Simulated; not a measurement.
# Ti2As2Te2, PBE +U: a self-consistent calculation at fixed positions

Program: an electronic-structure code (development build), plane waves with its own PAW datasets. The cell is strained, with displaced atoms. It was generated, and needn't be a real material.

## Input

Lengths are in Å, energies in eV and positions fractional. Keys for the starting density, mixing and convergence are left out.

```yaml
crystal:
  lattice:
    - [0.018438, 5.30658, 0.021442]
    - [3.600652, 0.01255, -0.011798]
    - [1.830668, 2.633434, -6.489533]
  atoms:
    - { symbol: Ti, position: [0.090846, 0.635254, 0.748893], spin: 1.0 }
    - { symbol: Ti, position: [0.860634, 0.410243, 0.233368], spin: -1.0 }
    - { symbol: As, position: [0.21998, 0.0011, 0.034372] }
    - { symbol: As, position: [0.756897, 0.953368, 0.027313] }
    - { symbol: Te, position: [0.280401, 0.234813, 0.42711] }
    - { symbol: Te, position: [0.658206, 0.631791, 0.622754] }
kpoints:
  mp_grid: { grid: [4, 5, 3], shift: [0.5, 0.5, 0.5] }
magnetization:
  spin_polarized: true
  magnetic_field: 294.37
scf:
  occupations: { method: gaussian, width: 0.2185 }
hamiltonian:
  pseudopotentials: { kind: paw }
  xc: pbe
  hubbard:
    projectors: all-electron-ortho-atomic
    sites: [{ species: Ti, l: d, u_eff: 5.59 }]
basis:
  ecutwfc: 420
```

## Result

- Free energy: -28664.3742 eV per cell, -4777.3957 eV per atom (its zero depends on the PAW datasets)
- Energy extrapolated to zero smearing: -28664.3526 eV per cell
- Valence electrons: 86
- k-points at the start of the run: 30
- Spin: collinear
- Total spin moment of the cell: about 0.8 μB

Electrons near each atom are the smooth valence density's integral over a sphere (radii in Å: Ti 1.40, As 1.40, Te 1.40). The spheres may overlap, only waves up to 11 Å⁻¹ are summed, and the values aren't ionic charges. The spin moments are the program's own, from other spheres that don't overlap.

| Atom | Electrons | Spin moment, μB |
|---|---|---|
| Ti 1 | 10.90 | 1.41 |
| Ti 2 | 10.99 | -0.93 |
| As 3 | 14.12 | 0.04 |
| As 4 | 14.34 | 0.02 |
| Te 5 | 14.24 | 0.03 |
| Te 6 | 14.21 | -0.01 |

Long-wave Fourier components of the smooth valence density, as its integral over the cell times exp(-iG·r), in electrons:

| h k l | d, Å | Re | Im |
|---|---|---|---|
| 0 0 1 | 6.494 | 5.01 | -1.58 |
| 1 0 0 | 4.926 | 7.82 | 0.56 |
| 1 0 1 | 4.898 | 9.65 | 2.34 |
| 0 1 1 | 3.476 | 4.73 | -1.68 |
| 0 1 0 | 3.464 | 3.16 | 2.19 |
| 1 0 -1 | 3.368 | 9.38 | 5.83 |
| 1 0 2 | 3.341 | 6.43 | -5.13 |
| 0 0 2 | 3.247 | 10.6 | -11.8 |
| 1 1 1 | 2.989 | 1.27 | 7.32 |
| 1 -1 0 | 2.970 | 9.66 | -8.77 |
| 0 1 2 | 2.777 | 41.3 | -3.35 |
| 0 1 -1 | 2.759 | 37.6 | 12.1 |
| 1 1 2 | 2.716 | -15.0 | -4.08 |
| 1 1 0 | 2.714 | -13.1 | -7.56 |

This state isn't known to be the ground state.
